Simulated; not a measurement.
# Ge4O7FCd2, PBE: a self-consistent calculation at fixed positions

Program: an electronic-structure code (development build), plane waves with its own PAW datasets. The cell is a crystal's, with a point defect. It was generated, and needn't be a real material.

## Input

Lengths are in Å, energies in eV and positions fractional. Keys for the starting density, mixing and convergence are left out.

```yaml
crystal:
  lattice:
    - [0.060309, 4.605277, 4.471688]
    - [4.520741, -0.046924, 4.57892]
    - [4.4238, 4.615568, 0.050018]
  atoms:
    - { symbol: Ge, position: [0.608122, 0.616423, 0.632012] }
    - { symbol: Ge, position: [0.104462, 0.629587, 0.610978] }
    - { symbol: Ge, position: [0.631189, 0.627759, 0.13014] }
    - { symbol: Ge, position: [0.597649, 0.132635, 0.640537] }
    - { symbol: O, position: [0.86416, 0.897657, 0.85637] }
    - { symbol: F, position: [0.81823, 0.39617, 0.411122] }
    - { symbol: O, position: [0.863802, 0.865635, 0.393757] }
    - { symbol: O, position: [0.37025, 0.844608, 0.399166] }
    - { symbol: O, position: [0.404884, 0.883989, 0.857031] }
    - { symbol: O, position: [0.398801, 0.352702, 0.397144] }
    - { symbol: O, position: [0.859247, 0.386736, 0.893098] }
    - { symbol: O, position: [0.375552, 0.394415, 0.832562] }
    - { symbol: Cd, position: [0.960948, 0.016526, 0.014099] }
    - { symbol: Cd, position: [0.230715, 0.269081, 0.256422] }
kpoints:
  mp_grid: { grid: [4, 4, 4], shift: [0.5, 0.0, 0.0] }
magnetization:
  spin_polarized: true
scf:
  occupations: { method: fermi_dirac }
hamiltonian:
  pseudopotentials: { kind: paw }
  xc: pbe
total_charge: -1
basis:
  ecutwfc: 420
```

## Result

- Free energy: -38450.8980 eV per cell, -2746.4927 eV per atom (its zero depends on the PAW datasets)
- Energy extrapolated to zero smearing: -38450.7945 eV per cell
- Valence electrons: 146
- k-points at the start of the run: 32
- Spin: collinear, with every site's spin moment under 0.01 μB

Electrons near each atom are the smooth valence density's integral over a sphere (radii in Å: Ge 1.40, O 0.95, F 0.96, Cd 1.40). The spheres may overlap, only waves up to 11 Å⁻¹ are summed, and the values aren't ionic charges.

| Atom | Electrons |
|---|---|
| Ge 1 | 13.08 |
| Ge 2 | 12.89 |
| Ge 3 | 12.89 |
| Ge 4 | 13.14 |
| O 5 | 5.65 |
| F 6 | 6.80 |
| O 7 | 5.66 |
| O 8 | 5.63 |
| O 9 | 5.63 |
| O 10 | 5.66 |
| O 11 | 5.68 |
| O 12 | 5.67 |
| Cd 13 | 19.38 |
| Cd 14 | 18.86 |

Long-wave Fourier components of the smooth valence density, as its integral over the cell times exp(-iG·r), in electrons:

| h k l | d, Å | Re | Im |
|---|---|---|---|
| 0 1 0 | 5.321 | -3.94 | -1.92 |
| 1 1 1 | 5.250 | -1.87 | -0.55 |
| 0 0 1 | 5.167 | -4.89 | 1.85 |
| 1 0 0 | 5.152 | -2.23 | 7.22 |
| 1 0 1 | 4.633 | 2.62 | 0.19 |
| 1 1 0 | 4.498 | 0.31 | 1.66 |
| 0 1 1 | 4.440 | 4.58 | -0.05 |
| 0 1 -1 | 3.247 | 29.2 | -3.17 |
| 1 -1 0 | 3.218 | 26.8 | 2.88 |
| 1 2 1 | 3.217 | 28.8 | -5.00 |
| 2 1 1 | 3.208 | 27.6 | 2.57 |
| 1 1 2 | 3.193 | 28.8 | -2.55 |
| 1 0 -1 | 3.106 | 26.4 | 10.6 |
| 1 -1 1 | 2.800 | 26.4 | -16.2 |

This state isn't known to be the ground state.
